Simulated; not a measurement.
# SrCuO3, CAM-B3LYP: a self-consistent calculation at fixed positions

Program: an electronic-structure code (development build), plane waves with its own PAW datasets. The cell is a known structure type with other elements put in, at an estimated volume. It was generated, and needn't be a real material.

## Input

Lengths are in Å, energies in eV and positions fractional. Keys for the starting density, mixing and convergence are left out.

```yaml
crystal:
  lattice:
    - [3.864426, 0.0, 0.0]
    - [0.0, 3.864426, 0.0]
    - [0.0, 0.0, 3.864426]
  atoms:
    - { symbol: Sr, position: [0.0, 0.0, 0.0] }
    - { symbol: Cu, position: [0.5, 0.5, 0.5], spin: 1.0 }
    - { symbol: O, position: [0.5, 0.5, 0.0] }
    - { symbol: O, position: [0.0, 0.5, 0.5] }
    - { symbol: O, position: [0.5, 0.0, 0.5] }
kpoints:
  mp_grid: { grid: [5, 5, 5], shift: [0, 0, 0] }
magnetization:
  spin_polarized: true
scf:
  occupations: { method: fermi_dirac, width: 0.0286 }
hamiltonian:
  pseudopotentials: { kind: paw }
  xc: cam_b3lyp
basis:
  ecutwfc: 420
```

## Result

- Free energy: -11898.2666 eV per cell, -2379.6533 eV per atom (its zero depends on the PAW datasets)
- Energy extrapolated to zero smearing: -11898.2663 eV per cell
- Valence electrons: 47
- k-points at the start of the run: 10
- Spin: collinear, with every site's spin moment under 0.01 μB

Electrons near each atom are the smooth valence density's integral over a sphere (radii in Å: Sr 1.40, Cu 1.40, O 0.95). The spheres may overlap, only waves up to 11 Å⁻¹ are summed, and the values aren't ionic charges.

| Atom | Electrons |
|---|---|
| Sr 1 | 7.95 |
| Cu 2 | 19.53 |
| O 3 | 5.63 |
| O 4 | 5.63 |
| O 5 | 5.63 |

Long-wave Fourier components of the smooth valence density, as its integral over the cell times exp(-iG·r), in electrons:

| h k l | d, Å | Re | Im |
|---|---|---|---|
| 0 0 1 | 3.864 | -14.8 | 0.00 |
| 0 1 0 | 3.864 | -14.8 | 0.00 |
| 1 0 0 | 3.864 | -14.8 | 0.00 |
| 0 1 1 | 2.733 | 13.5 | 0.00 |
| 0 1 -1 | 2.733 | 13.5 | 0.00 |
| 1 0 1 | 2.733 | 13.5 | 0.00 |
| 1 0 -1 | 2.733 | 13.5 | 0.00 |
| 1 1 0 | 2.733 | 13.5 | 0.00 |
| 1 -1 0 | 2.733 | 13.5 | 0.00 |
| 1 1 1 | 2.231 | 1.10 | 0.00 |
| 1 1 -1 | 2.231 | 1.10 | 0.00 |
| 1 -1 1 | 2.231 | 1.10 | 0.00 |
| 1 -1 -1 | 2.231 | 1.10 | 0.00 |
| 0 0 2 | 1.932 | 21.6 | 0.00 |

This state isn't known to be the ground state.
